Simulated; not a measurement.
# Lu2H4, RPBE: a self-consistent calculation at fixed positions

Program: an electronic-structure code (development build), plane waves with its own PAW datasets. The cell is strained, with displaced atoms. It was generated, and needn't be a real material.

## Input

Lengths are in Å, energies in eV and positions fractional. Keys for the starting density, mixing and convergence are left out.

```yaml
crystal:
  lattice:
    - [-5.052103, 2.630104, 2.472667]
    - [2.545336, -0.050345, 2.561581]
    - [2.454617, 2.446859, 0.040375]
  atoms:
    - { symbol: Lu, position: [0.964658, 0.989523, 0.967072] }
    - { symbol: Lu, position: [0.519122, 0.498875, 0.450902] }
    - { symbol: H, position: [0.090767, 0.34997, 0.379391] }
    - { symbol: H, position: [0.620255, 0.852868, 0.851004] }
    - { symbol: H, position: [0.369073, 0.133751, 0.075906] }
    - { symbol: H, position: [0.856883, 0.56653, 0.688368] }
kpoints:
  mp_grid: { grid: [3, 6, 6], shift: [0.0, 0.5, 0.5] }
magnetization:
  spin_polarized: false
scf:
  occupations: { method: fermi_dirac }
  lower_state_search: "off"
hamiltonian:
  pseudopotentials: { kind: paw }
  xc: rpbe
basis:
  ecutwfc: 420
```

## Result

- Free energy: -29556.3982 eV per cell, -4926.0664 eV per atom (its zero depends on the PAW datasets)
- Energy extrapolated to zero smearing: -29556.3793 eV per cell
- Valence electrons: 54
- k-points at the start of the run: 54
- Spin: not polarised

Electrons near each atom are the smooth valence density's integral over a sphere (radii in Å: Lu 1.40, H 0.66). The spheres may overlap, only waves up to 11 Å⁻¹ are summed, and the values aren't ionic charges.

| Atom | Electrons |
|---|---|
| Lu 1 | 23.00 |
| Lu 2 | 22.97 |
| H 3 | 0.70 |
| H 4 | 0.75 |
| H 5 | 0.69 |
| H 6 | 0.74 |

Long-wave Fourier components of the smooth valence density, as its integral over the cell times exp(-iG·r), in electrons:

| h k l | d, Å | Re | Im |
|---|---|---|---|
| 1 0 0 | 5.862 | -0.32 | 7.78 |
| 0 1 0 | 3.074 | -0.21 | 0.71 |
| 1 -1 -1 | 3.014 | 1.56 | 5.98 |
| 0 0 1 | 2.972 | 0.73 | -1.27 |
| 1 -1 0 | 2.968 | 33.7 | 0.51 |
| 2 0 0 | 2.931 | 31.8 | 3.28 |
| 0 1 1 | 2.889 | 31.9 | 9.71 |
| 1 0 -1 | 2.829 | 31.6 | -6.52 |
| 1 1 0 | 2.529 | 27.6 | 2.00 |
| 2 -1 -1 | 2.510 | 25.6 | -5.58 |
| 1 0 1 | 2.503 | 26.4 | 8.98 |
| 2 -1 0 | 2.361 | -0.88 | 8.99 |
| 1 1 1 | 2.309 | -1.52 | 3.94 |
| 2 0 -1 | 2.264 | 1.69 | 11.2 |

This state isn't known to be the ground state.
